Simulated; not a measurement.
# Cd6Hg2, r2SCAN: a self-consistent calculation at fixed positions

Program: an electronic-structure code (development build), plane waves with its own PAW datasets. The cell is a known structure type with other elements put in, at an estimated volume. It was generated, and needn't be a real material.

## Input

Lengths are in Å, energies in eV and positions fractional. Keys for the starting density, mixing and convergence are left out.

```yaml
crystal:
  lattice:
    - [5.812487, 0.0, 0.0]
    - [0.0, 5.812487, 0.0]
    - [0.0, 0.0, 5.812487]
  atoms:
    - { symbol: Cd, position: [0.25, 0.0, 0.5] }
    - { symbol: Cd, position: [0.5, 0.75, 0.0] }
    - { symbol: Cd, position: [0.75, 0.0, 0.5] }
    - { symbol: Cd, position: [0.5, 0.25, 0.0] }
    - { symbol: Cd, position: [0.0, 0.5, 0.75] }
    - { symbol: Cd, position: [0.0, 0.5, 0.25] }
    - { symbol: Hg, position: [0.0, 0.0, 0.0] }
    - { symbol: Hg, position: [0.5, 0.5, 0.5] }
kpoints:
  mp_grid: { grid: [3, 3, 3], shift: [0.0, 0.0, 0.0] }
magnetization:
  spin_polarized: false
scf:
  occupations: { method: tetrahedron }
  lower_state_search: "off"
hamiltonian:
  pseudopotentials: { kind: paw }
  xc: r2scan
basis:
  ecutwfc: 500
```

## Result

- Free energy: -77264.5368 eV per cell, -9658.0671 eV per atom (its zero depends on the PAW datasets)
- Valence electrons: 160
- k-points at the start of the run: 4
- Spin: not polarised

Electrons near each atom are the smooth valence density's integral over a sphere (radii in Å: Cd 1.40, Hg 1.40). The spheres may overlap, only waves up to 11 Å⁻¹ are summed, and the values aren't ionic charges.

| Atom | Electrons |
|---|---|
| Cd 1 | 18.66 |
| Cd 2 | 18.66 |
| Cd 3 | 18.66 |
| Cd 4 | 18.66 |
| Cd 5 | 18.66 |
| Cd 6 | 18.66 |
| Hg 7 | 18.58 |
| Hg 8 | 18.58 |

Long-wave Fourier components of the smooth valence density, as its integral over the cell times exp(-iG·r), in electrons:

| h k l | d, Å | Re | Im |
|---|---|---|---|
| 0 1 1 | 4.110 | -1.11 | 0.00 |
| 0 1 -1 | 4.110 | -1.11 | 0.00 |
| 1 0 1 | 4.110 | -1.11 | 0.00 |
| 1 0 -1 | 4.110 | -1.11 | 0.00 |
| 1 1 0 | 4.110 | -1.11 | 0.00 |
| 1 -1 0 | 4.110 | -1.11 | 0.00 |
| 0 0 2 | 2.906 | 51.0 | 0.00 |
| 0 2 0 | 2.906 | 51.0 | 0.00 |
| 2 0 0 | 2.906 | 51.0 | 0.00 |
| 0 1 2 | 2.599 | 48.3 | 0.00 |
| 0 1 -2 | 2.599 | 48.3 | 0.00 |
| 0 2 1 | 2.599 | -48.3 | 0.00 |
| 0 2 -1 | 2.599 | -48.3 | 0.00 |
| 1 0 2 | 2.599 | -48.3 | 0.00 |

This state isn't known to be the ground state.
